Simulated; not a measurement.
# CsBr, LDA: a self-consistent calculation at fixed positions

Program: an electronic-structure code (development build), plane waves with its own PAW datasets. The cell matches entry 9008788 of the Crystallography Open Database, at 1.023 times its volume per atom.

## Input

Lengths are in Å, energies in eV and positions fractional. Keys for the starting density, mixing and convergence are left out.

```yaml
crystal:
  lattice:
    - [4.318106, 0.0, 0.0]
    - [0.0, 4.318106, 0.0]
    - [0.0, 0.0, 4.318106]
  atoms:
    - { symbol: Cs, position: [0.0, 0.0, 0.0] }
    - { symbol: Br, position: [0.5, 0.5, 0.5] }
kpoints:
  mp_grid: { grid: [4, 4, 4], shift: [0.5, 0.5, 0.5] }
magnetization:
  spin_polarized: false
scf:
  occupations: { method: fermi_dirac }
  lower_state_search: "off"
hamiltonian:
  pseudopotentials: { kind: paw }
  xc: lda
basis:
  ecutwfc: 420
```

## Result

- Free energy: -8202.3192 eV per cell, -4101.1596 eV per atom (its zero depends on the PAW datasets)
- Energy extrapolated to zero smearing: -8202.3192 eV per cell
- Valence electrons: 16
- k-points at the start of the run: 4
- Spin: not polarised

Electrons near each atom are the smooth valence density's integral over a sphere (radii in Å: Cs 1.40, Br 1.40). The spheres may overlap, only waves up to 11 Å⁻¹ are summed, and the values aren't ionic charges.

| Atom | Electrons |
|---|---|
| Cs 1 | 6.67 |
| Br 2 | 6.05 |

Long-wave Fourier components of the smooth valence density, as its integral over the cell times exp(-iG·r), in electrons:

| h k l | d, Å | Re | Im |
|---|---|---|---|
| 0 0 1 | 4.318 | 0.34 | 0.00 |
| 0 1 0 | 4.318 | 0.34 | 0.00 |
| 1 0 0 | 4.318 | 0.34 | 0.00 |
| 0 1 1 | 3.053 | 6.07 | 0.00 |
| 0 1 -1 | 3.053 | 6.07 | 0.00 |
| 1 0 1 | 3.053 | 6.07 | 0.00 |
| 1 0 -1 | 3.053 | 6.07 | 0.00 |
| 1 1 0 | 3.053 | 6.07 | 0.00 |
| 1 -1 0 | 3.053 | 6.07 | 0.00 |
| 1 1 1 | 2.493 | 0.07 | 0.00 |
| 1 1 -1 | 2.493 | 0.07 | 0.00 |
| 1 -1 1 | 2.493 | 0.07 | 0.00 |
| 1 -1 -1 | 2.493 | 0.07 | 0.00 |
| 0 0 2 | 2.159 | 2.08 | 0.00 |

This state isn't known to be the ground state.
